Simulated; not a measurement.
# Ti2Sb2, HSE06: a self-consistent calculation at fixed positions

Program: an electronic-structure code (development build), plane waves with its own PAW datasets. The cell is a known structure type with other elements put in, at an estimated volume. It was generated, and needn't be a real material.

## Input

Lengths are in Å, energies in eV and positions fractional. Keys for the starting density, mixing and convergence are left out.

```yaml
crystal:
  lattice:
    - [1.811314, 3.137287, 0.0]
    - [-1.811314, 3.137287, 0.0]
    - [0.0, 0.0, 7.08577]
  atoms:
    - { symbol: Ti, position: [0.0, 0.0, 0.0] }
    - { symbol: Ti, position: [0.0, 0.0, 0.5] }
    - { symbol: Sb, position: [0.3333, 0.3334, 0.25] }
    - { symbol: Sb, position: [0.6666, 0.6667, 0.75] }
kpoints:
  mp_grid: { grid: [4, 4, 2], shift: [0, 0, 0] }
magnetization:
  spin_polarized: false
scf:
  occupations: { method: cold, width: 0.0411 }
hamiltonian:
  pseudopotentials: { kind: paw }
  xc: hse06
basis:
  ecutwfc: 420
```

## Result

The hybrid ran on the mesh above. Its free energy and density were then corrected to a 6×6×3 mesh, by adding the change that a PBE run showed between the two meshes.

- Free energy: -17977.1905 eV per cell, -4494.2976 eV per atom (its zero depends on the PAW datasets)
- Valence electrons: 54
- k-points at the start of the run: 14
- Spin: not polarised

Electrons near each atom are the smooth valence density's integral over a sphere (radii in Å: Ti 1.40, Sb 1.40). The spheres may overlap, only waves up to 11 Å⁻¹ are summed, and the values aren't ionic charges.

| Atom | Electrons |
|---|---|
| Ti 1 | 10.88 |
| Ti 2 | 10.88 |
| Sb 3 | 13.44 |
| Sb 4 | 13.44 |

Long-wave Fourier components of the smooth valence density, as its integral over the cell times exp(-iG·r), in electrons:

| h k l | d, Å | Re | Im |
|---|---|---|---|
| 0 0 2 | 3.543 | -3.97 | 0.00 |
| 1 0 0 | 3.137 | 5.75 | 0.00 |
| 0 1 0 | 3.137 | 5.75 | 0.00 |
| 1 1 0 | 3.137 | 5.76 | 0.00 |
| 0 1 1 | 2.869 | -14.8 | 0.00 |
| 0 1 -1 | 2.869 | 14.8 | 0.00 |
| 1 0 1 | 2.869 | -14.8 | 0.00 |
| 1 0 -1 | 2.869 | 14.8 | 0.00 |
| 1 1 1 | 2.869 | 14.8 | 0.00 |
| 1 1 -1 | 2.869 | -14.8 | 0.00 |
| 1 0 2 | 2.349 | 18.4 | 0.00 |
| 1 0 -2 | 2.349 | 18.4 | 0.00 |
| 0 1 2 | 2.349 | 18.4 | 0.00 |
| 0 1 -2 | 2.349 | 18.4 | 0.00 |

This state isn't known to be the ground state.
